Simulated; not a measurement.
# Pb4Mg8, a composed functional: a self-consistent calculation at fixed positions

Program: an electronic-structure code (development build), plane waves with its own PAW datasets. The cell is strained, with displaced atoms. It was generated, and needn't be a real material.

## Input

Lengths are in Å, energies in eV and positions fractional. Keys for the starting density, mixing and convergence are left out.

```yaml
crystal:
  lattice:
    - [-6.69415, -0.003204, -0.071728]
    - [0.071728, 0.045914, 6.554166]
    - [3.386143, 6.66299, 3.358861]
  atoms:
    - { symbol: Pb, position: [0.990248, 0.02899, 0.973258] }
    - { symbol: Pb, position: [0.483177, 0.491431, 0.018625] }
    - { symbol: Pb, position: [0.742384, 0.752625, 0.480662] }
    - { symbol: Pb, position: [0.25554, 0.255895, 0.514943] }
    - { symbol: Mg, position: [0.904426, 0.142853, 0.263394] }
    - { symbol: Mg, position: [0.380104, 0.625864, 0.243499] }
    - { symbol: Mg, position: [0.616518, 0.878626, 0.736028] }
    - { symbol: Mg, position: [0.133155, 0.375144, 0.786696] }
    - { symbol: Mg, position: [0.610867, 0.409581, 0.744891] }
    - { symbol: Mg, position: [0.108452, 0.913808, 0.753219] }
    - { symbol: Mg, position: [0.873661, 0.593085, 0.266133] }
    - { symbol: Mg, position: [0.373473, 0.096342, 0.24867] }
kpoints:
  mp_grid: { grid: [3, 3, 3], shift: [0.0, 0.0, 0.5] }
magnetization:
  spin_polarized: false
scf:
  occupations: { method: fermi_dirac, width: 0.0869 }
  lower_state_search: "off"
hamiltonian:
  pseudopotentials: { kind: paw }
  xc: { exchange: { slater: 0.7, pbe: 0.3 }, correlation: pbesol }
basis:
  ecutwfc: 420
```

## Result

- Free energy: -61781.1019 eV per cell, -5148.4252 eV per atom (its zero depends on the PAW datasets)
- Energy extrapolated to zero smearing: -61781.0751 eV per cell
- Valence electrons: 136
- k-points at the start of the run: 14
- Spin: not polarised

Electrons near each atom are the smooth valence density's integral over a sphere (radii in Å: Pb 1.40, Mg 1.40). The spheres may overlap, only waves up to 11 Å⁻¹ are summed, and the values aren't ionic charges.

| Atom | Electrons |
|---|---|
| Pb 1 | 12.39 |
| Pb 2 | 12.38 |
| Pb 3 | 12.35 |
| Pb 4 | 12.37 |
| Mg 5 | 8.93 |
| Mg 6 | 9.00 |
| Mg 7 | 8.89 |
| Mg 8 | 9.07 |
| Mg 9 | 8.94 |
| Mg 10 | 9.01 |
| Mg 11 | 8.94 |
| Mg 12 | 9.01 |

Long-wave Fourier components of the smooth valence density, as the integral over the cell of the density times exp(-iG·r), in electrons:

| h k l | d, Å | Re | Im |
|---|---|---|---|
| 0 0 1 | 6.638 | -0.17 | 0.08 |
| 1 0 -1 | 5.978 | 0.09 | -6.07 |
| 1 0 0 | 5.975 | -0.66 | -2.16 |
| 0 1 1 | 5.909 | 0.71 | 0.31 |
| 0 1 0 | 5.844 | -0.95 | -3.88 |
| 1 -1 -1 | 4.734 | 0.47 | -3.48 |
| 1 1 0 | 4.632 | -0.35 | -7.28 |
| 1 -1 -2 | 3.873 | 35.9 | 1.71 |
| 1 -1 0 | 3.835 | 40.0 | 4.42 |
| 1 1 1 | 3.816 | 32.6 | 1.33 |
| 1 1 -1 | 3.782 | 39.2 | -0.42 |
| 1 0 -2 | 3.693 | 2.11 | -11.2 |
| 0 1 2 | 3.691 | -0.66 | 0.68 |
| 1 0 1 | 3.690 | 2.49 | -2.25 |

This state isn't known to be the ground state.
